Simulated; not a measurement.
# CeRbPd2, PBE: a self-consistent calculation at fixed positions

Program: an electronic-structure code (development build), plane waves with its own PAW datasets. The cell is a known structure type with other elements put in, then strained and with its atoms displaced. It was generated, and needn't be a real material.

## Input

Lengths are in Å, energies in eV and positions fractional. Keys for the starting density, mixing and convergence are left out.

```yaml
crystal:
  lattice:
    - [4.184145, 0.008911, 0.020893]
    - [-2.084356, 3.602881, 0.000465]
    - [-2.051569, 1.220865, 7.601453]
  atoms:
    - { symbol: Ce, position: [0.000949, 0.025428, 0.996462] }
    - { symbol: Rb, position: [0.491873, 0.519121, 0.495755] }
    - { symbol: Pd, position: [0.277226, 0.716542, 0.802141] }
    - { symbol: Pd, position: [0.731794, 0.28243, 0.201562] }
kpoints:
  mp_grid: { grid: [5, 5, 3], shift: [0.0, 0.5, 0.0] }
magnetization:
  spin_polarized: true
scf:
  occupations: { method: fermi_dirac, width: 0.1066 }
hamiltonian:
  pseudopotentials: { kind: paw }
  xc: pbe
basis:
  ecutwfc: 420
```

## Result

- Free energy: -23789.4118 eV per cell, -5947.3529 eV per atom (its zero depends on the PAW datasets)
- Energy extrapolated to zero smearing: -23789.2954 eV per cell
- Valence electrons: 57
- k-points at the start of the run: 38
- Spin: collinear
- Total spin moment of the cell: about 0.6 μB

Electrons near each atom are the smooth valence density's integral over a sphere (radii in Å: Ce 1.40, Rb 1.40, Pd 1.40). The spheres may overlap, only waves up to 11 Å⁻¹ are summed, and the values aren't ionic charges. The spin moments are the program's own, from other spheres that don't overlap.

| Atom | Electrons | Spin moment, μB |
|---|---|---|
| Ce 1 | 9.42 | 0.56 |
| Rb 2 | 7.50 | 0.00 |
| Pd 3 | 17.31 | -0.02 |
| Pd 4 | 17.28 | -0.02 |

Long-wave Fourier components of the smooth valence density, as its integral over the cell times exp(-iG·r), in electrons:

| h k l | d, Å | Re | Im |
|---|---|---|---|
| 0 0 1 | 7.608 | 12.8 | -0.11 |
| 0 0 2 | 3.804 | -10.3 | 1.07 |
| 1 0 0 | 3.588 | -2.95 | -0.19 |
| 1 -1 -1 | 3.565 | 1.68 | 0.02 |
| 0 1 0 | 3.560 | -4.68 | -0.34 |
| 1 -1 0 | 3.450 | -13.8 | 2.47 |
| 0 1 1 | 3.446 | -15.2 | -1.02 |
| 1 0 -1 | 3.444 | -14.9 | 0.38 |
| 1 0 1 | 3.077 | 30.4 | -0.44 |
| 1 -1 -2 | 3.045 | 31.5 | 0.82 |
| 0 1 -1 | 3.041 | 29.2 | -1.15 |
| 1 -1 1 | 2.841 | -13.5 | 0.59 |
| 0 1 2 | 2.838 | -8.99 | -0.04 |
| 1 0 -2 | 2.823 | -10.2 | -0.15 |

This state isn't known to be the ground state. An open f shell has many self-consistent states, and a run often ends in a higher one.
